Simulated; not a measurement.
# Na4HgP2, r2SCAN: a self-consistent calculation at fixed positions

Program: an electronic-structure code (development build), plane waves with its own PAW datasets. The cell is strained, with displaced atoms. It was generated, and needn't be a real material.

## Input

Lengths are in Å, energies in eV and positions fractional. Keys for the starting density, mixing and convergence are left out.

```yaml
crystal:
  lattice:
    - [4.875266, 0.00133, 0.024277]
    - [-2.436482, 4.255688, -0.008399]
    - [0.040352, -2.830252, 8.348082]
  atoms:
    - { symbol: Na, position: [0.206917, 0.439274, 0.631364] }
    - { symbol: Na, position: [0.785847, 0.598595, 0.380486] }
    - { symbol: Hg, position: [0.00561, 0.995066, 0.998402] }
    - { symbol: P, position: [0.098207, 0.186189, 0.27593] }
    - { symbol: P, position: [0.903175, 0.803638, 0.720512] }
    - { symbol: Na, position: [0.404401, 0.811999, 0.20316] }
    - { symbol: Na, position: [0.590539, 0.188845, 0.802959] }
kpoints:
  mp_grid: { grid: [4, 5, 2], shift: [0.5, 0.0, 0.0] }
magnetization:
  spin_polarized: false
scf:
  occupations: { method: fermi_dirac }
  lower_state_search: "off"
hamiltonian:
  pseudopotentials: { kind: paw }
  xc: r2scan
basis:
  ecutwfc: 500
```

## Result

- Free energy: -21303.7917 eV per cell, -3043.3988 eV per atom (its zero depends on the PAW datasets)
- Energy extrapolated to zero smearing: -21303.7914 eV per cell
- Valence electrons: 66
- k-points at the start of the run: 20
- Spin: not polarised

Electrons near each atom are the smooth valence density's integral over a sphere (radii in Å: Na 1.40, Hg 1.40, P 1.39). The spheres may overlap, only waves up to 11 Å⁻¹ are summed, and the values aren't ionic charges.

| Atom | Electrons |
|---|---|
| Na 1 | 8.30 |
| Na 2 | 8.29 |
| Hg 3 | 18.84 |
| P 4 | 4.58 |
| P 5 | 4.59 |
| Na 6 | 8.30 |
| Na 7 | 8.30 |

Long-wave Fourier components of the smooth valence density, as its integral over the cell times exp(-iG·r), in electrons:

| h k l | d, Å | Re | Im |
|---|---|---|---|
| 0 0 1 | 8.350 | 10.3 | 0.51 |
| 0 1 -1 | 4.195 | 13.7 | -0.09 |
| 1 0 0 | 4.179 | 11.9 | -0.68 |
| 0 0 2 | 4.175 | -2.91 | 0.63 |
| 1 -1 0 | 4.165 | 12.0 | -0.94 |
| 0 1 0 | 4.032 | 10.1 | 2.06 |
| 1 -1 1 | 4.017 | 9.06 | -2.23 |
| 1 0 -1 | 3.997 | 8.93 | -1.35 |
| 1 0 1 | 3.522 | 6.73 | -0.44 |
| 0 1 -2 | 3.517 | 5.63 | -0.62 |
| 1 -1 -1 | 3.493 | 6.48 | -0.04 |
| 0 1 1 | 3.247 | 35.7 | -1.98 |
| 1 -1 2 | 3.244 | 36.0 | 0.07 |
| 1 0 -2 | 3.218 | 35.9 | 1.40 |

This state isn't known to be the ground state.
